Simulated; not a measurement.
# Pb2Ti2O6, r2SCAN +U: a self-consistent calculation at fixed positions

Program: an electronic-structure code (development build), plane waves with its own PAW datasets. The cell matches entry 9011190 of the Crystallography Open Database, at 0.963 times its volume per atom.

## Input

Lengths are in Å, energies in eV and positions fractional. Keys for the starting density, mixing and convergence are left out.

```yaml
crystal:
  lattice:
    - [3.84630433, 3.84630433, 0.0]
    - [3.84630433, -3.84630433, 0.0]
    - [0.0, 0.0, 4.11885375]
  atoms:
    - { symbol: Pb, position: [0.0, 0.0, 0.0] }
    - { symbol: Pb, position: [0.5, 0.5, 0.0] }
    - { symbol: Ti, position: [0.0, 0.5, 0.54] }
    - { symbol: Ti, position: [0.5, 0.0, 0.54] }
    - { symbol: O, position: [0.0, 0.5, 0.118] }
    - { symbol: O, position: [0.5, 0.0, 0.118] }
    - { symbol: O, position: [0.25, 0.25, 0.621] }
    - { symbol: O, position: [0.75, 0.75, 0.621] }
    - { symbol: O, position: [0.25, 0.75, 0.621] }
    - { symbol: O, position: [0.75, 0.25, 0.621] }
kpoints:
  mp_grid: { grid: [4, 4, 5], shift: [0.5, 0.5, 0.0] }
magnetization:
  spin_polarized: true
scf:
  occupations: { method: fermi_dirac }
hamiltonian:
  pseudopotentials: { kind: paw }
  xc: r2scan
  hubbard:
    projectors: all-electron-ortho-atomic
    sites: [{ species: Ti, l: d, u_eff: 3.34 }]
basis:
  ecutwfc: 500
```

## Result

- Free energy: -32265.9794 eV per cell, -3226.5979 eV per atom (its zero depends on the PAW datasets)
- Energy extrapolated to zero smearing: -32265.9794 eV per cell
- Valence electrons: 88
- k-points at the start of the run: 9
- Spin: collinear, with every site's spin moment under 0.01 μB

Electrons near each atom are the smooth valence density's integral over a sphere (radii in Å: Pb 1.40, Ti 1.40, O 0.95). The spheres may overlap, only waves up to 11 Å⁻¹ are summed, and the values aren't ionic charges.

| Atom | Electrons |
|---|---|
| Pb 1 | 11.87 |
| Pb 2 | 11.87 |
| Ti 3 | 12.17 |
| Ti 4 | 12.17 |
| O 5 | 5.78 |
| O 6 | 5.78 |
| O 7 | 5.80 |
| O 8 | 5.80 |
| O 9 | 5.80 |
| O 10 | 5.80 |

Long-wave Fourier components of the smooth valence density, as its integral over the cell times exp(-iG·r), in electrons:

| h k l | d, Å | Re | Im |
|---|---|---|---|
| 0 0 1 | 4.119 | -5.08 | 11.5 |
| 1 1 0 | 3.846 | -8.55 | 0.00 |
| 1 -1 0 | 3.846 | -8.55 | 0.00 |
| 1 1 1 | 2.811 | 20.6 | 2.47 |
| 1 1 -1 | 2.811 | 20.6 | -2.47 |
| 1 -1 1 | 2.811 | 20.6 | 2.47 |
| 1 -1 -1 | 2.811 | 20.6 | -2.47 |
| 0 2 0 | 2.720 | 18.0 | 0.00 |
| 2 0 0 | 2.720 | 18.0 | 0.00 |
| 0 2 1 | 2.270 | 15.6 | -12.1 |
| 0 2 -1 | 2.270 | 15.6 | 12.1 |
| 2 0 1 | 2.270 | 15.6 | -12.1 |
| 2 0 -1 | 2.270 | 15.6 | 12.1 |
| 0 0 2 | 2.059 | 18.8 | -24.0 |

This state isn't known to be the ground state.
